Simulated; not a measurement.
# Ag2Ge2Ca, r2SCAN0: a self-consistent calculation at fixed positions

Program: an electronic-structure code (development build), plane waves with its own PAW datasets. The cell is strained, with displaced atoms. It was generated, and needn't be a real material.

## Input

Lengths are in Å, energies in eV and positions fractional. Keys for the starting density, mixing and convergence are left out.

```yaml
crystal:
  lattice:
    - [0.053868, 4.394531, 0.018299]
    - [4.445832, 0.053868, -0.009485]
    - [2.261821, 2.201104, -5.469215]
  atoms:
    - { symbol: Ag, position: [0.722618, 0.272429, 0.484118] }
    - { symbol: Ag, position: [0.257858, 0.760714, 0.514967] }
    - { symbol: Ge, position: [0.36879, 0.410792, 0.2097] }
    - { symbol: Ge, position: [0.598537, 0.603186, 0.77791] }
    - { symbol: Ca, position: [0.979435, 0.988014, 0.015836] }
kpoints:
  mp_grid: { grid: [3, 3, 2], shift: [0, 0, 0] }
magnetization:
  spin_polarized: false
scf:
  occupations: { method: fermi_dirac }
hamiltonian:
  pseudopotentials: { kind: paw }
  xc: r2scan0
basis:
  ecutwfc: 500
```

## Result

The hybrid ran on the mesh above. Its free energy and density were then corrected to a 5×5×4 mesh, by adding the change that an r2SCAN run showed between the two meshes.

- Free energy: -25633.4865 eV per cell, -5126.6973 eV per atom (its zero depends on the PAW datasets)
- Valence electrons: 76
- k-points at the start of the run: 10
- Spin: not polarised

Electrons near each atom are the smooth valence density's integral over a sphere (radii in Å: Ag 1.40, Ge 1.40, Ca 1.40). The spheres may overlap, only waves up to 11 Å⁻¹ are summed, and the values aren't ionic charges.

| Atom | Electrons |
|---|---|
| Ag 1 | 18.14 |
| Ag 2 | 18.14 |
| Ge 3 | 13.01 |
| Ge 4 | 13.02 |
| Ca 5 | 8.28 |

Long-wave Fourier components of the smooth valence density, as its integral over the cell times exp(-iG·r), in electrons:

| h k l | d, Å | Re | Im |
|---|---|---|---|
| 0 0 1 | 5.473 | -20.0 | -0.69 |
| 0 1 1 | 4.125 | -11.4 | 0.11 |
| 0 1 0 | 4.112 | -12.8 | 1.46 |
| 1 0 0 | 4.089 | -13.3 | -1.05 |
| 1 0 1 | 4.065 | -4.84 | -1.95 |
| 1 1 1 | 3.163 | -0.32 | 3.59 |
| 1 -1 0 | 3.087 | -0.34 | -1.07 |
| 0 1 2 | 2.826 | 18.6 | -0.70 |
| 1 0 -1 | 2.819 | 14.5 | 1.79 |
| 0 1 -1 | 2.814 | 15.4 | -0.01 |
| 1 0 2 | 2.795 | 5.41 | 0.50 |
| 1 1 0 | 2.742 | 32.9 | 0.29 |
| 0 0 2 | 2.737 | 11.5 | -2.19 |
| 1 1 2 | 2.736 | 31.1 | -0.37 |

This state isn't known to be the ground state.
